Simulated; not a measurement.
# Na2Au4, r2SCAN: a self-consistent calculation at fixed positions

Program: an electronic-structure code (development build), plane waves with its own PAW datasets. The cell is strained, with displaced atoms. It was generated, and needn't be a real material.

## Input

Lengths are in Å, energies in eV and positions fractional. Keys for the starting density, mixing and convergence are left out.

```yaml
crystal:
  lattice:
    - [0.093124, 3.964042, 3.861358]
    - [3.987003, 0.021239, 3.933243]
    - [3.949122, 3.998046, 0.059119]
  atoms:
    - { symbol: Na, position: [0.039046, 0.038383, 0.95939] }
    - { symbol: Na, position: [0.271111, 0.224209, 0.282312] }
    - { symbol: Au, position: [0.650818, 0.65947, 0.61101] }
    - { symbol: Au, position: [0.102428, 0.601298, 0.709466] }
    - { symbol: Au, position: [0.65279, 0.686862, 0.109284] }
    - { symbol: Au, position: [0.661592, 0.088317, 0.634684] }
kpoints:
  mp_grid: { grid: [4, 4, 4], shift: [0.5, 0.5, 0.5] }
magnetization:
  spin_polarized: false
scf:
  occupations: { method: gaussian, width: 0.1885 }
  lower_state_search: "off"
hamiltonian:
  pseudopotentials: { kind: paw }
  xc: r2scan
basis:
  ecutwfc: 500
```

## Result

- Free energy: -55631.5151 eV per cell, -9271.9192 eV per atom (its zero depends on the PAW datasets)
- Energy extrapolated to zero smearing: -55631.5067 eV per cell
- Valence electrons: 94
- k-points at the start of the run: 32
- Spin: not polarised

Electrons near each atom are the smooth valence density's integral over a sphere (radii in Å: Na 1.40, Au 1.40). The spheres may overlap, only waves up to 11 Å⁻¹ are summed, and the values aren't ionic charges.

| Atom | Electrons |
|---|---|
| Na 1 | 8.32 |
| Na 2 | 8.29 |
| Au 3 | 17.98 |
| Au 4 | 18.11 |
| Au 5 | 18.15 |
| Au 6 | 18.07 |

Long-wave Fourier components of the smooth valence density, as its integral over the cell times exp(-iG·r), in electrons:

| h k l | d, Å | Re | Im |
|---|---|---|---|
| 1 1 1 | 4.592 | -16.8 | -9.86 |
| 0 1 0 | 4.560 | -4.80 | 18.6 |
| 0 0 1 | 4.499 | -7.97 | 20.6 |
| 1 0 0 | 4.448 | -7.05 | 19.0 |
| 1 0 1 | 3.970 | 1.81 | 1.99 |
| 0 1 1 | 3.920 | -5.40 | 0.71 |
| 1 1 0 | 3.866 | -17.6 | -1.04 |
| 1 1 2 | 2.809 | 10.2 | -5.05 |
| 1 2 1 | 2.800 | 9.85 | -8.76 |
| 0 1 -1 | 2.775 | 10.4 | 4.78 |
| 1 -1 0 | 2.770 | 13.4 | 5.93 |
| 2 1 1 | 2.765 | 10.3 | -8.63 |
| 1 0 -1 | 2.707 | 14.1 | -10.8 |
| 2 1 2 | 2.400 | 6.52 | -24.7 |

This state isn't known to be the ground state.
